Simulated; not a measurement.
# Ni6C2, PBE: a self-consistent calculation at fixed positions

Program: an electronic-structure code (development build), plane waves with its own PAW datasets. The cell is strained, with displaced atoms. It was generated, and needn't be a real material.

## Input

Lengths are in Å, energies in eV and positions fractional. Keys for the starting density, mixing and convergence are left out.

```yaml
crystal:
  lattice:
    - [4.58662, 0.082906, -0.026896]
    - [-2.221511, 3.86939, -0.042101]
    - [-2.294818, 1.201489, 4.453752]
  atoms:
    - { symbol: Ni, position: [0.60309, 0.767418, 0.733578] }
    - { symbol: Ni, position: [0.245766, 0.071166, 0.723014] }
    - { symbol: Ni, position: [0.917973, 0.426275, 0.76595] }
    - { symbol: Ni, position: [0.424132, 0.267683, 0.244316] }
    - { symbol: Ni, position: [0.726342, 0.91529, 0.240412] }
    - { symbol: Ni, position: [0.06793, 0.569542, 0.255435] }
    - { symbol: C, position: [0.022788, 0.999019, 0.012764] }
    - { symbol: C, position: [0.514363, 0.497461, 0.49856] }
kpoints:
  mp_grid: { grid: [5, 5, 4], shift: [0.0, 0.5, 0.0] }
magnetization:
  spin_polarized: false
scf:
  occupations: { method: methfessel_paxton, width: 0.2069 }
  lower_state_search: "off"
hamiltonian:
  pseudopotentials: { kind: paw }
  xc: pbe
basis:
  ecutwfc: 420
```

## Result

- Free energy: -35539.3154 eV per cell, -4442.4144 eV per atom (its zero depends on the PAW datasets)
- Energy extrapolated to zero smearing: -35539.3141 eV per cell
- Valence electrons: 116
- k-points at the start of the run: 51
- Spin: not polarised

Electrons near each atom are the smooth valence density's integral over a sphere (radii in Å: Ni 1.38, C 1.06). The spheres may overlap, only waves up to 11 Å⁻¹ are summed, and the values aren't ionic charges.

| Atom | Electrons |
|---|---|
| Ni 1 | 18.24 |
| Ni 2 | 18.03 |
| Ni 3 | 18.22 |
| Ni 4 | 18.43 |
| Ni 5 | 18.13 |
| Ni 6 | 18.14 |
| C 7 | 4.10 |
| C 8 | 4.35 |

Long-wave Fourier components of the smooth valence density, as its integral over the cell times exp(-iG·r), in electrons:

| h k l | d, Å | Re | Im |
|---|---|---|---|
| 0 0 1 | 4.457 | -1.74 | -0.61 |
| 1 0 0 | 3.823 | -0.42 | 3.05 |
| 0 1 0 | 3.779 | -0.58 | 0.76 |
| 1 -1 -1 | 3.733 | -4.65 | 0.80 |
| 1 0 -1 | 3.481 | 6.47 | -0.59 |
| 1 -1 0 | 3.371 | 3.66 | -0.65 |
| 0 1 1 | 3.334 | 0.01 | 2.30 |
| 0 1 -1 | 2.575 | 3.79 | -4.27 |
| 1 0 1 | 2.541 | 4.89 | 4.84 |
| 1 -1 -2 | 2.531 | 5.81 | 6.96 |
| 1 1 0 | 2.301 | -35.0 | -0.32 |
| 2 -1 -1 | 2.292 | -24.7 | -1.27 |
| 1 0 -2 | 2.251 | 2.54 | -7.94 |
| 1 -2 -1 | 2.231 | -33.2 | -0.25 |

This state isn't known to be the ground state.
